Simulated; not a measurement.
# GdS, a composed functional: a self-consistent calculation at fixed positions

Program: an electronic-structure code (development build), plane waves with its own PAW datasets. The cell is a known structure type with other elements put in, then strained and with its atoms displaced. It was generated, and needn't be a real material.

## Input

Lengths are in Å, energies in eV and positions fractional. Keys for the starting density, mixing and convergence are left out.

```yaml
crystal:
  lattice:
    - [0.005561, 2.993199, 2.942792]
    - [2.805392, 0.157712, 2.790641]
    - [2.896374, 2.932029, 0.066731]
  atoms:
    - { symbol: Gd, position: [0.043307, 0.945456, 0.983916], spin: 7.0 }
    - { symbol: S, position: [0.474021, 0.542208, 0.470242] }
kpoints:
  mp_grid: { grid: [3, 4, 3], shift: [0, 0, 0] }
magnetization:
  spin_polarized: true
scf:
  occupations: { method: fermi_dirac }
hamiltonian:
  pseudopotentials: { kind: paw }
  xc: { preset: r2scan0, exx: 0.195 }
basis:
  ecutwfc: 500
```

## Result

The hybrid ran on the mesh above. Its free energy and density were then corrected to a 5×6×6 mesh, by adding the change that an r2SCAN run showed between the two meshes.

- Free energy: -10254.4101 eV per cell, -5127.2051 eV per atom (its zero depends on the PAW datasets)
- Valence electrons: 24
- k-points at the start of the run: 19
- Spin: collinear
- Total spin moment of the cell: about 7.4 μB

Electrons near each atom are the smooth valence density's integral over a sphere (radii in Å: Gd 1.40, S 1.32). The spheres may overlap, only waves up to 11 Å⁻¹ are summed, and the values aren't ionic charges. The spin moments are the program's own, from other spheres that don't overlap.

| Atom | Electrons | Spin moment, μB |
|---|---|---|
| Gd 1 | 15.70 | 7.08 |
| S 2 | 5.51 | -0.04 |

Long-wave Fourier components of the smooth valence density, as its integral over the cell times exp(-iG·r), in electrons:

| h k l | d, Å | Re | Im |
|---|---|---|---|
| 1 1 1 | 3.381 | 8.02 | 1.68 |
| 1 0 0 | 3.374 | 7.81 | -3.62 |
| 0 0 1 | 3.279 | 8.04 | 0.55 |
| 0 1 0 | 3.142 | 7.38 | 4.41 |
| 1 0 1 | 2.876 | 12.2 | -0.86 |
| 0 1 1 | 2.846 | 11.3 | 4.06 |
| 1 1 0 | 2.826 | 12.2 | 0.45 |
| 2 1 1 | 2.098 | 7.90 | -0.44 |
| 1 1 2 | 2.060 | 7.38 | 2.06 |
| 1 0 -1 | 2.038 | 7.08 | -2.43 |
| 1 -1 0 | 1.988 | 5.96 | -3.36 |
| 1 2 1 | 1.974 | 6.27 | 2.98 |
| 0 1 -1 | 1.942 | 6.62 | 1.17 |
| 2 1 2 | 1.780 | 5.04 | -0.09 |

This state isn't known to be the ground state.
